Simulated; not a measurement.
# Sr4Bi2, PBE: a self-consistent calculation at fixed positions

Program: an electronic-structure code (development build), plane waves with its own PAW datasets. The cell is a known structure type with other elements put in, then strained and with its atoms displaced. It was generated, and needn't be a real material.

## Input

Lengths are in Å, energies in eV and positions fractional. Keys for the starting density, mixing and convergence are left out.

```yaml
crystal:
  lattice:
    - [-0.000176, 4.895762, 0.00042]
    - [4.895285, -0.000176, 0.000295]
    - [2.447042, 2.447062, -8.518933]
  atoms:
    - { symbol: Sr, position: [0.445765, 0.021848, 0.972357] }
    - { symbol: Sr, position: [0.021692, 0.489423, 0.984929] }
    - { symbol: Sr, position: [0.286483, 0.364502, 0.355266] }
    - { symbol: Sr, position: [0.574669, 0.638866, 0.661616] }
    - { symbol: Bi, position: [0.135831, 0.193077, 0.762726] }
    - { symbol: Bi, position: [0.87385, 0.842496, 0.272807] }
kpoints:
  mp_grid: { grid: [4, 4, 2], shift: [0.5, 0.5, 0.5] }
magnetization:
  spin_polarized: false
scf:
  occupations: { method: fermi_dirac }
  lower_state_search: "off"
hamiltonian:
  pseudopotentials: { kind: paw }
  xc: pbe
basis:
  ecutwfc: 420
```

## Result

- Free energy: -38971.1762 eV per cell, -6495.1960 eV per atom (its zero depends on the PAW datasets)
- Energy extrapolated to zero smearing: -38971.1400 eV per cell
- Valence electrons: 70
- k-points at the start of the run: 16
- Spin: not polarised

Electrons near each atom are the smooth valence density's integral over a sphere (radii in Å: Sr 1.40, Bi 1.40). The spheres may overlap, only waves up to 11 Å⁻¹ are summed, and the values aren't ionic charges.

| Atom | Electrons |
|---|---|
| Sr 1 | 8.27 |
| Sr 2 | 8.25 |
| Sr 3 | 8.02 |
| Sr 4 | 8.13 |
| Bi 5 | 13.28 |
| Bi 6 | 13.02 |

Long-wave Fourier components of the smooth valence density, as its integral over the cell times exp(-iG·r), in electrons:

| h k l | d, Å | Re | Im |
|---|---|---|---|
| 0 0 1 | 8.519 | 6.66 | 2.96 |
| 1 0 0 | 4.706 | 8.06 | -7.31 |
| 1 0 1 | 4.705 | 13.1 | -7.57 |
| 0 1 0 | 4.705 | 1.14 | -2.45 |
| 0 1 1 | 4.705 | 16.1 | -5.14 |
| 0 0 2 | 4.260 | -13.0 | 8.73 |
| 1 0 -1 | 3.708 | -4.81 | 1.90 |
| 0 1 -1 | 3.708 | -6.71 | -1.09 |
| 1 0 2 | 3.708 | -2.15 | 3.75 |
| 0 1 2 | 3.708 | 1.29 | 1.75 |
| 1 -1 0 | 3.462 | 17.4 | 4.67 |
| 1 1 1 | 3.462 | 15.7 | -2.96 |
| 1 -1 -1 | 3.207 | -10.6 | -2.24 |
| 1 1 0 | 3.207 | -17.4 | -0.65 |

This state isn't known to be the ground state.
